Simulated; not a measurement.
# Sn4Nd2, r2SCAN +U: a self-consistent calculation at fixed positions

Program: an electronic-structure code (development build), plane waves with its own PAW datasets. The cell is a known structure type with other elements put in, at an estimated volume. It was generated, and needn't be a real material.

## Input

Lengths are in Å, energies in eV and positions fractional. Keys for the starting density, mixing and convergence are left out.

```yaml
crystal:
  lattice:
    - [0.0, 4.688878, 0.0]
    - [7.614565, -2.344439, 0.0]
    - [0.0, 0.0, -4.853641]
  atoms:
    - { symbol: Sn, position: [0.2, 0.4, 0.5] }
    - { symbol: Sn, position: [0.8, 0.6, 0.5] }
    - { symbol: Nd, position: [0.36, 0.72, 0.0] }
    - { symbol: Nd, position: [0.64, 0.28, 0.0] }
    - { symbol: Sn, position: [0.5, 0.0, 0.5] }
    - { symbol: Sn, position: [0.0, 0.0, 0.0] }
kpoints:
  mp_grid: { grid: [4, 3, 4], shift: [0.0, 0.5, 0.0] }
magnetization:
  spin_polarized: false
scf:
  occupations: { method: fermi_dirac }
hamiltonian:
  pseudopotentials: { kind: paw }
  xc: r2scan
  hubbard:
    projectors: all-electron-ortho-atomic
    sites: [{ species: Nd, l: f, u_eff: 7.0 }]
basis:
  ecutwfc: 500
```

## Result

- Free energy: -38838.7699 eV per cell, -6473.1283 eV per atom (its zero depends on the PAW datasets)
- Energy extrapolated to zero smearing: -38838.6970 eV per cell
- Valence electrons: 84
- k-points at the start of the run: 26 (the crystal's symmetry wasn't imposed)
- Spin: not polarised

Electrons near each atom are the smooth valence density's integral over a sphere (radii in Å: Sn 1.40, Nd 1.40). The spheres may overlap, only waves up to 11 Å⁻¹ are summed, and the values aren't ionic charges.

| Atom | Electrons |
|---|---|
| Sn 1 | 12.30 |
| Sn 2 | 12.30 |
| Nd 3 | 11.64 |
| Nd 4 | 11.64 |
| Sn 5 | 12.21 |
| Sn 6 | 12.24 |

Eigenvalues of the Hubbard occupation matrices (for one spin):

- Nd 3 4f: 0.00 0.00 0.00 0.00 0.00 0.88 0.97
- Nd 4 4f: 0.00 0.00 0.00 0.00 0.00 0.88 0.97

Long-wave Fourier components of the smooth valence density, as its integral over the cell times exp(-iG·r), in electrons:

| h k l | d, Å | Re | Im |
|---|---|---|---|
| 0 1 0 | 7.615 | 0.31 | 0.00 |
| 0 0 1 | 4.854 | -1.86 | 0.00 |
| 1 0 0 | 4.481 | -5.66 | 0.00 |
| 1 -1 0 | 4.481 | -5.67 | 0.00 |
| 0 1 1 | 4.093 | 13.1 | 0.00 |
| 0 1 -1 | 4.093 | 13.1 | 0.00 |
| 0 2 0 | 3.807 | 9.58 | 0.00 |
| 1 1 0 | 3.444 | -1.35 | 0.00 |
| 1 -2 0 | 3.444 | -1.35 | 0.00 |
| 1 0 1 | 3.292 | 2.78 | 0.00 |
| 1 0 -1 | 3.292 | 2.78 | 0.00 |
| 1 -1 1 | 3.292 | 2.79 | 0.00 |
| 1 -1 -1 | 3.292 | 2.78 | 0.00 |
| 0 2 1 | 2.996 | -17.3 | 0.00 |

This state isn't known to be the ground state.
